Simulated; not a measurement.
# Cd3Te3, r2SCAN: a self-consistent calculation at fixed positions

Program: an electronic-structure code (development build), plane waves with its own PAW datasets. The cell is a slab in vacuum. It was generated, and needn't be a real material.

## Input

Lengths are in Å, energies in eV and positions fractional. Keys for the starting density, mixing and convergence are left out.

```yaml
crystal:
  lattice:
    - [4.583714, 0.0, 0.0]
    - [2.401587, -3.932143, 0.0]
    - [0.0, 0.0, 25.89632641]
  atoms:
    - { symbol: Cd, position: [0.073454, 0.173508, 0.32823188] }
    - { symbol: Cd, position: [0.528429, 0.447117, 0.48123438] }
    - { symbol: Cd, position: [0.799297, 0.77253, 0.62642594] }
    - { symbol: Te, position: [0.428332, 0.534349, 0.37293035] }
    - { symbol: Te, position: [0.83298, 0.784428, 0.51143257] }
    - { symbol: Te, position: [0.090805, 0.173763, 0.67176812] }
kpoints:
  mp_grid: { grid: [5, 5, 1], shift: [0.0, 0.0, 0.0] }
magnetization:
  spin_polarized: false
scf:
  occupations: { method: gaussian, width: 0.0203 }
  lower_state_search: "off"
hamiltonian:
  pseudopotentials: { kind: paw }
  xc: r2scan
efield:
  axis: 3
  dipole_correction: true
basis:
  ecutwfc: 500
```

## Result

- Free energy: -45790.3013 eV per cell, -7631.7169 eV per atom (its zero depends on the PAW datasets)
- Energy extrapolated to zero smearing: -45790.3001 eV per cell
- Valence electrons: 108
- k-points at the start of the run: 13
- Spin: not polarised

Electrons near each atom are the smooth valence density's integral over a sphere (radii in Å: Cd 1.40, Te 1.40). The spheres may overlap, only waves up to 11 Å⁻¹ are summed, and the values aren't ionic charges.

| Atom | Electrons |
|---|---|
| Cd 1 | 18.63 |
| Cd 2 | 18.77 |
| Cd 3 | 18.66 |
| Te 4 | 14.14 |
| Te 5 | 14.20 |
| Te 6 | 14.07 |

Long-wave Fourier components of the smooth valence density, as its integral over the cell times exp(-iG·r), in electrons:

| h k l | d, Å | Re | Im |
|---|---|---|---|
| 0 0 1 | 25.896 | -77.4 | -1.87 |
| 0 0 2 | 12.948 | 14.1 | 1.67 |
| 0 0 3 | 8.632 | 26.0 | -0.13 |
| 0 0 4 | 6.474 | -15.0 | 0.40 |
| 0 0 5 | 5.179 | -25.4 | -4.57 |
| 0 0 6 | 4.316 | 52.9 | 10.5 |
| 1 1 0 | 4.008 | 3.28 | -7.47 |
| 1 1 1 | 3.961 | -11.2 | -25.6 |
| 1 1 -1 | 3.961 | 2.42 | 17.7 |
| 0 1 0 | 3.932 | -8.80 | 0.03 |
| 1 0 0 | 3.912 | 8.36 | 9.41 |
| 0 1 1 | 3.888 | -1.25 | 2.50 |
| 0 1 -1 | 3.888 | 26.2 | -17.0 |
| 1 0 1 | 3.868 | -12.8 | -4.12 |

This state isn't known to be the ground state.
